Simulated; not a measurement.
# Ga4Ca, LDA: a self-consistent calculation at fixed positions

Program: an electronic-structure code (development build), plane waves with its own PAW datasets. The cell is a known structure type with other elements put in, at an estimated volume, with no exact symmetry. It was generated, and needn't be a real material.

## Input

Lengths are in Å, energies in eV and positions fractional. Keys for the starting density, mixing and convergence are left out.

```yaml
crystal:
  lattice:
    - [-0.10327073, 4.40154536, 0.0664083]
    - [4.34750121, -0.10327073, 0.04150772]
    - [2.06712207, 2.06115331, -5.71295833]
  atoms:
    - { symbol: Ga, position: [0.412284, 0.442209, 0.197714] }
    - { symbol: Ga, position: [0.726322, 0.640294, 0.738238] }
    - { symbol: Ca, position: [0.921355, 0.02239, 0.018334] }
    - { symbol: Ga, position: [0.753488, 0.259283, 0.490259] }
    - { symbol: Ga, position: [0.298882, 0.651177, 0.466819] }
kpoints:
  mp_grid: { grid: [4, 5, 3], shift: [0.5, 0.0, 0.0] }
magnetization:
  spin_polarized: false
scf:
  occupations: { method: fermi_dirac }
  lower_state_search: "off"
hamiltonian:
  pseudopotentials: { kind: paw }
  xc: lda
basis:
  ecutwfc: 420
```

## Result

- Free energy: -16601.0348 eV per cell, -3320.2070 eV per atom (its zero depends on the PAW datasets)
- Energy extrapolated to zero smearing: -16601.0028 eV per cell
- Valence electrons: 62
- k-points at the start of the run: 30
- Spin: not polarised

Electrons near each atom are the smooth valence density's integral over a sphere (radii in Å: Ga 1.40, Ca 1.40). The spheres may overlap, only waves up to 11 Å⁻¹ are summed, and the values aren't ionic charges.

| Atom | Electrons |
|---|---|
| Ga 1 | 12.29 |
| Ga 2 | 12.09 |
| Ca 3 | 8.41 |
| Ga 4 | 12.02 |
| Ga 5 | 12.25 |

Long-wave Fourier components of the smooth valence density, as its integral over the cell times exp(-iG·r), in electrons:

| h k l | d, Å | Re | Im |
|---|---|---|---|
| 0 0 1 | 5.764 | -11.9 | -3.46 |
| 1 0 0 | 4.151 | -7.40 | 8.76 |
| 0 1 0 | 4.092 | -16.3 | 1.47 |
| 1 0 1 | 4.066 | -10.5 | 6.94 |
| 0 1 1 | 4.038 | 0.03 | 2.45 |
| 1 -1 0 | 3.166 | 6.90 | 7.58 |
| 1 1 1 | 3.019 | 4.14 | -11.6 |
| 1 0 -1 | 2.939 | 19.1 | -6.09 |
| 0 1 -1 | 2.907 | 17.6 | -3.23 |
| 0 0 2 | 2.882 | 6.26 | -3.32 |
| 1 0 2 | 2.850 | 11.0 | 1.23 |
| 0 1 2 | 2.850 | 9.13 | -4.71 |
| 1 -1 -1 | 2.784 | 12.3 | -3.02 |
| 1 -1 1 | 2.766 | 27.9 | -2.10 |

This state isn't known to be the ground state.
